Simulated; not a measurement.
# TiSrS2, r2SCAN: a self-consistent calculation at fixed positions

Program: an electronic-structure code (development build), plane waves with its own PAW datasets. The cell is a known structure type with other elements put in, then strained and with its atoms displaced. It was generated, and needn't be a real material.

## Input

Lengths are in Å, energies in eV and positions fractional. Keys for the starting density, mixing and convergence are left out.

```yaml
crystal:
  lattice:
    - [2.000086, 3.177792, 0.054907]
    - [-1.761844, 3.040243, 0.006274]
    - [-1.745086, 1.037412, 7.130672]
  atoms:
    - { symbol: Ti, position: [0.03608, 0.005578, 0.985969] }
    - { symbol: Sr, position: [0.472497, 0.959661, 0.496078] }
    - { symbol: S, position: [0.238119, 0.459496, 0.821205] }
    - { symbol: S, position: [0.713227, 0.508325, 0.202875] }
kpoints:
  mp_grid: { grid: [6, 6, 3], shift: [0.5, 0.0, 0.5] }
magnetization:
  spin_polarized: false
scf:
  occupations: { method: gaussian, width: 0.0875 }
  lower_state_search: "off"
hamiltonian:
  pseudopotentials: { kind: paw }
  xc: r2scan
basis:
  ecutwfc: 500
```

## Result

- Free energy: -7877.2312 eV per cell, -1969.3078 eV per atom (its zero depends on the PAW datasets)
- Energy extrapolated to zero smearing: -7877.2270 eV per cell
- Valence electrons: 34
- k-points at the start of the run: 54
- Spin: not polarised

Electrons near each atom are the smooth valence density's integral over a sphere (radii in Å: Ti 1.40, Sr 1.40, S 1.32). The spheres may overlap, only waves up to 11 Å⁻¹ are summed, and the values aren't ionic charges.

| Atom | Electrons |
|---|---|
| Ti 1 | 11.03 |
| Sr 2 | 8.10 |
| S 3 | 5.61 |
| S 4 | 5.44 |

Long-wave Fourier components of the smooth valence density, as its integral over the cell times exp(-iG·r), in electrons:

| h k l | d, Å | Re | Im |
|---|---|---|---|
| 0 0 1 | 7.142 | 6.16 | 0.43 |
| 0 0 2 | 3.571 | 8.49 | 2.50 |
| 1 0 0 | 3.299 | 2.06 | -2.73 |
| 1 0 -1 | 3.145 | 6.58 | -2.96 |
| 0 1 1 | 3.073 | 1.62 | -0.93 |
| 1 1 0 | 3.062 | 2.42 | -4.03 |
| 0 1 0 | 2.997 | 6.47 | 0.34 |
| 1 1 1 | 2.994 | 6.27 | -0.17 |
| 1 0 1 | 2.865 | 15.7 | 0.21 |
| 0 1 2 | 2.676 | 13.8 | 1.94 |
| 1 1 -1 | 2.664 | 13.3 | 0.49 |
| 1 0 -2 | 2.586 | -0.21 | -3.78 |
| 1 1 2 | 2.535 | 0.73 | -2.52 |
| 0 1 -1 | 2.531 | 0.84 | -1.94 |

This state isn't known to be the ground state.
